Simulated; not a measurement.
# Pd5I2AlNaAuH3, a composed functional: a self-consistent calculation at fixed positions

Program: an electronic-structure code (development build), plane waves with its own PAW datasets. The cell is a stack of two films. It was generated, and needn't be a real material.

## Input

Lengths are in Å, energies in eV and positions fractional. Keys for the starting density, mixing and convergence are left out.

```yaml
crystal:
  lattice:
    - [3.698052, -0.001359, 0.001291]
    - [-0.00162, 4.401204, 0.003741]
    - [0.004488, 0.010917, 12.814454]
  atoms:
    - { symbol: Pd, position: [0.174069, 0.966296, 0.351144] }
    - { symbol: I, position: [0.18507, 0.978264, 0.103188] }
    - { symbol: I, position: [0.178679, 0.984196, 0.612056] }
    - { symbol: Pd, position: [0.751757, 0.996637, 0.225697] }
    - { symbol: Pd, position: [0.214582, 0.49224, 0.221385] }
    - { symbol: Pd, position: [0.687844, 0.951522, 0.497904] }
    - { symbol: Pd, position: [0.171653, 0.490603, 0.493745] }
    - { symbol: Al, position: [0.759511, 0.495903, 0.357317] }
    - { symbol: Na, position: [0.311805, 0.107675, 0.803102] }
    - { symbol: Au, position: [0.759971, 0.614676, 0.803216] }
    - { symbol: H, position: [0.279908, 0.590444, 0.804648] }
    - { symbol: H, position: [0.835079, 0.303811, 0.902914] }
    - { symbol: H, position: [0.864017, 0.847601, 0.906821] }
kpoints:
  mp_grid: { grid: [5, 4, 2], shift: [0.5, 0.5, 0.5] }
magnetization:
  spin_polarized: false
scf:
  occupations: { method: fermi_dirac }
  lower_state_search: "off"
hamiltonian:
  pseudopotentials: { kind: paw }
  xc: { exchange: { rpbe: 0.57, pbe: 0.43 }, correlation: pbe }
basis:
  ecutwfc: 420
```

## Result

- Free energy: -65151.3974 eV per cell, -5011.6460 eV per atom (its zero depends on the PAW datasets)
- Energy extrapolated to zero smearing: -65151.3447 eV per cell
- Valence electrons: 158
- k-points at the start of the run: 20
- Spin: not polarised

Electrons near each atom are the smooth valence density's integral over a sphere (radii in Å: Pd 1.40, I 1.40, Al 1.40, Na 1.40, Au 1.40, H 0.66). The spheres may overlap, only waves up to 11 Å⁻¹ are summed, and the values aren't ionic charges.

| Atom | Electrons |
|---|---|
| Pd 1 | 17.74 |
| I 2 | 15.43 |
| I 3 | 15.52 |
| Pd 4 | 18.01 |
| Pd 5 | 17.51 |
| Pd 6 | 17.84 |
| Pd 7 | 17.50 |
| Al 8 | 2.44 |
| Na 9 | 8.58 |
| Au 10 | 17.99 |
| H 11 | 0.68 |
| H 12 | 0.57 |
| H 13 | 0.61 |

Long-wave Fourier components of the smooth valence density, as its integral over the cell times exp(-iG·r), in electrons:

| h k l | d, Å | Re | Im |
|---|---|---|---|
| 0 0 1 | 12.814 | -29.9 | -23.3 |
| 0 0 2 | 6.407 | -16.8 | -2.38 |
| 0 1 0 | 4.401 | 32.0 | 14.7 |
| 0 0 3 | 4.271 | -45.5 | 5.89 |
| 0 1 1 | 4.165 | -11.3 | -17.8 |
| 0 1 -1 | 4.160 | -5.79 | 11.5 |
| 1 0 0 | 3.698 | 19.3 | -24.0 |
| 0 1 2 | 3.631 | 1.60 | -14.6 |
| 0 1 -2 | 3.625 | 7.78 | 13.7 |
| 1 0 1 | 3.554 | -19.0 | -1.10 |
| 1 0 -1 | 3.552 | 10.2 | 17.0 |
| 1 0 2 | 3.204 | -12.9 | -8.95 |
| 0 0 4 | 3.204 | 17.2 | -16.9 |
| 1 0 -2 | 3.202 | 13.8 | -0.46 |

This state isn't known to be the ground state.
